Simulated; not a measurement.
# RbC, r2SCAN: a self-consistent calculation at fixed positions

Program: an electronic-structure code (development build), plane waves with its own PAW datasets. The system is an isolated atom, molecule or cluster in a periodic box.

## Input

Lengths are in Å, energies in eV and positions fractional. Keys for the starting density, mixing and convergence are left out.

```yaml
crystal:
  lattice:
    - [11.904768, 0.0, 0.0]
    - [0.0, 11.904768, 0.0]
    - [0.0, 0.0, 11.904768]
  atoms:
    - { symbol: Rb, position: [0.5, 0.5, 0.372296976], spin: 1.0 }
    - { symbol: C, position: [0.5, 0.5, 0.627703024], spin: 1.0 }
kpoints:
  mp_grid: { grid: [1, 1, 1], shift: [0.0, 0.0, 0.0] }
magnetization:
  spin_polarized: true
scf:
  occupations: { method: fermi_dirac }
hamiltonian:
  pseudopotentials: { kind: paw }
  xc: r2scan
basis:
  ecutwfc: 500
total_charge: -1
```

## Result

- Free energy: -3525.2777 eV per cell, -1762.6388 eV per atom (its zero depends on the PAW datasets)
- Energy extrapolated to zero smearing: -3525.2571 eV per cell
- Valence electrons: 14
- k-points at the start of the run: 1
- Spin: collinear
- Total spin moment of the cell: about 2.1 μB

Electrons near each atom are the smooth valence density's integral over a sphere (radii in Å: Rb 1.40, C 1.06). The spheres may overlap, only waves up to 11 Å⁻¹ are summed, and the values aren't ionic charges. The spin moments are the program's own, from other spheres that don't overlap.

| Atom | Electrons | Spin moment, μB |
|---|---|---|
| Rb 1 | 7.44 | 0.01 |
| C 2 | 3.11 | 2.18 |

Long-wave Fourier components of the smooth valence density, as its integral over the cell times exp(-iG·r), in electrons:

| h k l | d, Å | Re | Im |
|---|---|---|---|
| 0 0 1 | 11.905 | -8.70 | -2.98 |
| 0 1 0 | 11.905 | -12.7 | 0.00 |
| 1 0 0 | 11.905 | -12.7 | 0.00 |
| 0 1 1 | 8.418 | 8.23 | 2.56 |
| 0 1 -1 | 8.418 | 8.23 | -2.56 |
| 1 0 1 | 8.418 | 8.23 | 2.56 |
| 1 0 -1 | 8.418 | 8.23 | -2.56 |
| 1 1 0 | 8.418 | 12.0 | 0.00 |
| 1 -1 0 | 8.418 | 12.0 | 0.00 |
| 1 1 1 | 6.873 | -7.83 | -2.38 |
| 1 1 -1 | 6.873 | -7.83 | 2.38 |
| 1 -1 1 | 6.873 | -7.83 | -2.38 |
| 1 -1 -1 | 6.873 | -7.83 | 2.38 |
| 0 0 2 | 5.952 | -0.49 | 2.96 |

This state isn't known to be the ground state.
